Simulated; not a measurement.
# Rh8Y4, r2SCAN: a self-consistent calculation at fixed positions

Program: an electronic-structure code (development build), plane waves with its own PAW datasets. The cell is a slab in vacuum. It was generated, and needn't be a real material.

## Input

Lengths are in Å, energies in eV and positions fractional. Keys for the starting density, mixing and convergence are left out.

```yaml
crystal:
  lattice:
    - [5.353761, 0.0, 0.0]
    - [0.041613, 5.264917, 0.0]
    - [0.0, 0.0, 20.274325]
  atoms:
    - { symbol: Rh, position: [0.0521, 0.21438, 0.170534] }
    - { symbol: Rh, position: [0.592399, 0.636013, 0.34968] }
    - { symbol: Rh, position: [0.58667, 0.128005, 0.150833] }
    - { symbol: Rh, position: [0.084007, 0.7633, 0.350818] }
    - { symbol: Rh, position: [0.852541, 0.459438, 0.079837] }
    - { symbol: Rh, position: [0.255541, 0.907446, 0.250489] }
    - { symbol: Rh, position: [0.746951, 0.861908, 0.05862] }
    - { symbol: Rh, position: [0.268712, 0.487898, 0.269426] }
    - { symbol: "Y", position: [0.38742, 0.693112, 0.125443] }
    - { symbol: "Y", position: [0.873381, 0.235005, 0.288321] }
    - { symbol: "Y", position: [0.281018, 0.185156, 0.025015] }
    - { symbol: "Y", position: [0.855473, 0.730245, 0.192571] }
kpoints:
  mp_grid: { grid: [4, 4, 1], shift: [0.0, 0.0, 0.0] }
magnetization:
  spin_polarized: false
scf:
  occupations: { method: fermi_dirac }
  lower_state_search: "off"
hamiltonian:
  pseudopotentials: { kind: paw }
  xc: r2scan
basis:
  ecutwfc: 500
```

## Result

- Free energy: -66756.8991 eV per cell, -5563.0749 eV per atom (its zero depends on the PAW datasets)
- Energy extrapolated to zero smearing: -66756.7026 eV per cell
- Valence electrons: 180
- k-points at the start of the run: 10
- Spin: not polarised

Electrons near each atom are the smooth valence density's integral over a sphere (radii in Å: Rh 1.40, Y 1.40). The spheres may overlap, only waves up to 11 Å⁻¹ are summed, and the values aren't ionic charges.

| Atom | Electrons |
|---|---|
| Rh 1 | 16.57 |
| Rh 2 | 16.08 |
| Rh 3 | 16.51 |
| Rh 4 | 16.30 |
| Rh 5 | 16.60 |
| Rh 6 | 16.75 |
| Rh 7 | 16.55 |
| Rh 8 | 16.68 |
| Y 9 | 9.21 |
| Y 10 | 9.11 |
| Y 11 | 8.73 |
| Y 12 | 9.25 |

Long-wave Fourier components of the smooth valence density, as its integral over the cell times exp(-iG·r), in electrons:

| h k l | d, Å | Re | Im |
|---|---|---|---|
| 0 0 1 | 20.274 | 45.8 | -133 |
| 0 0 2 | 10.137 | -42.3 | -34.2 |
| 0 0 3 | 6.758 | 12.2 | -11.9 |
| 1 0 0 | 5.354 | 11.0 | -0.03 |
| 0 1 0 | 5.265 | -2.01 | 15.5 |
| 1 0 1 | 5.176 | -7.57 | 7.00 |
| 1 0 -1 | 5.176 | 9.87 | 26.5 |
| 0 1 1 | 5.096 | 23.4 | -14.2 |
| 0 1 -1 | 5.096 | -1.58 | -20.3 |
| 0 0 4 | 5.069 | -14.2 | -32.6 |
| 1 0 2 | 4.734 | 11.9 | 26.1 |
| 1 0 -2 | 4.734 | -25.6 | 28.1 |
| 0 1 2 | 4.672 | -24.2 | -17.8 |
| 0 1 -2 | 4.672 | 28.1 | 11.7 |

This state isn't known to be the ground state.
